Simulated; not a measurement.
# Tm2S4Rb2, PBE +U: a self-consistent calculation at fixed positions

Program: an electronic-structure code (development build), plane waves with its own PAW datasets. The cell matches entry 4030788 of the Crystallography Open Database, at 1.023 times its volume per atom.

## Input

Lengths are in Å, energies in eV and positions fractional. Keys for the starting density, mixing and convergence are left out.

```yaml
crystal:
  lattice:
    - [0.0, 7.016394, 0.0]
    - [4.050918, 0.0, 0.0]
    - [-2.025459, 1.169395, 7.671221]
  atoms:
    - { symbol: Tm, position: [0.25, 0.25, 0.5], spin: 2.0 }
    - { symbol: Tm, position: [0.75, 0.75, 0.5], spin: 2.0 }
    - { symbol: S, position: [0.38475, 0.84575, 0.6915] }
    - { symbol: S, position: [0.88475, 0.34575, 0.6915] }
    - { symbol: S, position: [0.11525, 0.65425, 0.3085] }
    - { symbol: S, position: [0.61525, 0.15425, 0.3085] }
    - { symbol: Rb, position: [0.0, 0.0, 0.0] }
    - { symbol: Rb, position: [0.5, 0.5, 0.0] }
kpoints:
  mp_grid: { grid: [3, 5, 3], shift: [0.5, 0.0, 0.0] }
magnetization:
  spin_polarized: true
scf:
  occupations: { method: fermi_dirac }
hamiltonian:
  pseudopotentials: { kind: paw }
  xc: pbe
  hubbard:
    projectors: all-electron-ortho-atomic
    sites: [{ species: Tm, l: f, u: 3.27, j: 0.96 }]
    double_counting: amf
basis:
  ecutwfc: 420
```

## Result

- Free energy: -35983.1295 eV per cell, -4497.8912 eV per atom (its zero depends on the PAW datasets)
- Energy extrapolated to zero smearing: -35983.1201 eV per cell
- Valence electrons: 88
- k-points at the start of the run: 23 (the crystal's symmetry wasn't imposed)
- Spin: collinear
- Total spin moment of the cell: about 0.0 μB

Electrons near each atom are the smooth valence density's integral over a sphere (radii in Å: Tm 1.40, S 1.32, Rb 1.40). The spheres may overlap, only waves up to 11 Å⁻¹ are summed, and the values aren't ionic charges. The spin moments are the program's own, from other spheres that don't overlap.

| Atom | Electrons | Spin moment, μB |
|---|---|---|
| Tm 1 | 20.63 | 0.02 |
| Tm 2 | 20.63 | 0.02 |
| S 3 | 5.36 | -0.01 |
| S 4 | 5.36 | -0.01 |
| S 5 | 5.36 | -0.01 |
| S 6 | 5.36 | -0.01 |
| Rb 7 | 7.49 | 0.00 |
| Rb 8 | 7.49 | 0.00 |

Long-wave Fourier components of the smooth valence density, as its integral over the cell times exp(-iG·r), in electrons:

| h k l | d, Å | Re | Im |
|---|---|---|---|
| 0 0 1 | 7.671 | -34.8 | 0.00 |
| 0 0 2 | 3.836 | 34.6 | 0.00 |
| 1 1 0 | 3.468 | -22.0 | 0.00 |
| 1 -1 1 | 3.468 | -22.0 | 0.00 |
| 2 0 0 | 3.468 | -22.0 | 0.00 |
| 1 1 -1 | 3.356 | 30.1 | 0.00 |
| 1 -1 0 | 3.356 | 30.1 | 0.00 |
| 2 0 1 | 3.356 | 30.1 | 0.00 |
| 2 0 -1 | 2.995 | 49.0 | 0.00 |
| 1 1 1 | 2.995 | 49.0 | 0.00 |
| 1 -1 2 | 2.995 | 49.0 | 0.00 |
| 1 1 -2 | 2.790 | -16.9 | 0.00 |
| 1 -1 -1 | 2.790 | -16.9 | 0.00 |
| 2 0 2 | 2.790 | -16.9 | 0.00 |

This state isn't known to be the ground state. An open f shell has many self-consistent states, and a run often ends in a higher one.
